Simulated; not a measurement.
# Sb4Be5, LDA: a self-consistent calculation at fixed positions

Program: an electronic-structure code (development build), plane waves with its own PAW datasets. The cell is a crystal's, with a point defect. It was generated, and needn't be a real material.

## Input

Lengths are in Å, energies in eV and positions fractional. Keys for the starting density, mixing and convergence are left out.

```yaml
crystal:
  lattice:
    - [0.048186, -0.020946, 3.288658]
    - [4.811203, -4.858512, 1.74457]
    - [4.759342, 4.854837, -1.604832]
  atoms:
    - { symbol: Sb, position: [0.28356, 0.770918, 0.337915] }
    - { symbol: Sb, position: [0.044903, 0.656105, 0.774783] }
    - { symbol: Sb, position: [0.730161, 0.218564, 0.661193] }
    - { symbol: Be, position: [0.93122, 0.336815, 0.210469] }
    - { symbol: Be, position: [0.366914, 0.925688, 0.684866] }
    - { symbol: Be, position: [0.299143, 0.30938, 0.930836] }
    - { symbol: Sb, position: [0.62043, 0.068961, 0.309982] }
    - { symbol: Be, position: [0.69426, 0.689855, 0.065947] }
    - { symbol: Be, position: [0.004917, 0.992857, 0.000428] }
kpoints:
  mp_grid: { grid: [6, 3, 3], shift: [0.0, 0.5, 0.5] }
magnetization:
  spin_polarized: false
scf:
  occupations: { method: gaussian, width: 0.09 }
  lower_state_search: "off"
hamiltonian:
  pseudopotentials: { kind: paw }
  xc: lda
basis:
  ecutwfc: 420
```

## Result

- Free energy: -25776.6153 eV per cell, -2864.0684 eV per atom (its zero depends on the PAW datasets)
- Energy extrapolated to zero smearing: -25776.6082 eV per cell
- Valence electrons: 70
- k-points at the start of the run: 28
- Spin: not polarised

Electrons near each atom are the smooth valence density's integral over a sphere (radii in Å: Sb 1.40, Be 1.31). The spheres may overlap, only waves up to 11 Å⁻¹ are summed, and the values aren't ionic charges.

| Atom | Electrons |
|---|---|
| Sb 1 | 13.42 |
| Sb 2 | 13.27 |
| Sb 3 | 13.36 |
| Be 4 | 1.57 |
| Be 5 | 1.85 |
| Be 6 | 1.66 |
| Sb 7 | 13.55 |
| Be 8 | 1.77 |
| Be 9 | 1.63 |

Long-wave Fourier components of the smooth valence density, as its integral over the cell times exp(-iG·r), in electrons:

| h k l | d, Å | Re | Im |
|---|---|---|---|
| 0 1 0 | 6.810 | 9.95 | 5.05 |
| 0 0 1 | 6.807 | -12.6 | 0.71 |
| 0 1 -1 | 4.846 | -12.2 | 17.3 |
| 0 1 1 | 4.784 | -2.31 | -11.3 |
| 0 2 0 | 3.405 | -16.1 | -16.5 |
| 0 0 2 | 3.404 | -24.6 | 8.68 |
| 1 1 0 | 3.137 | 10.7 | 16.0 |
| 1 1 -1 | 3.125 | -2.39 | -1.99 |
| 1 0 0 | 3.101 | -0.58 | 3.62 |
| 1 0 -1 | 3.081 | 11.8 | -17.2 |
| 0 2 -1 | 3.061 | -0.60 | 9.80 |
| 0 1 -2 | 3.060 | 12.6 | -7.58 |
| 0 2 1 | 3.030 | 12.3 | -6.04 |
| 0 1 2 | 3.029 | -17.2 | -0.87 |

This state isn't known to be the ground state.
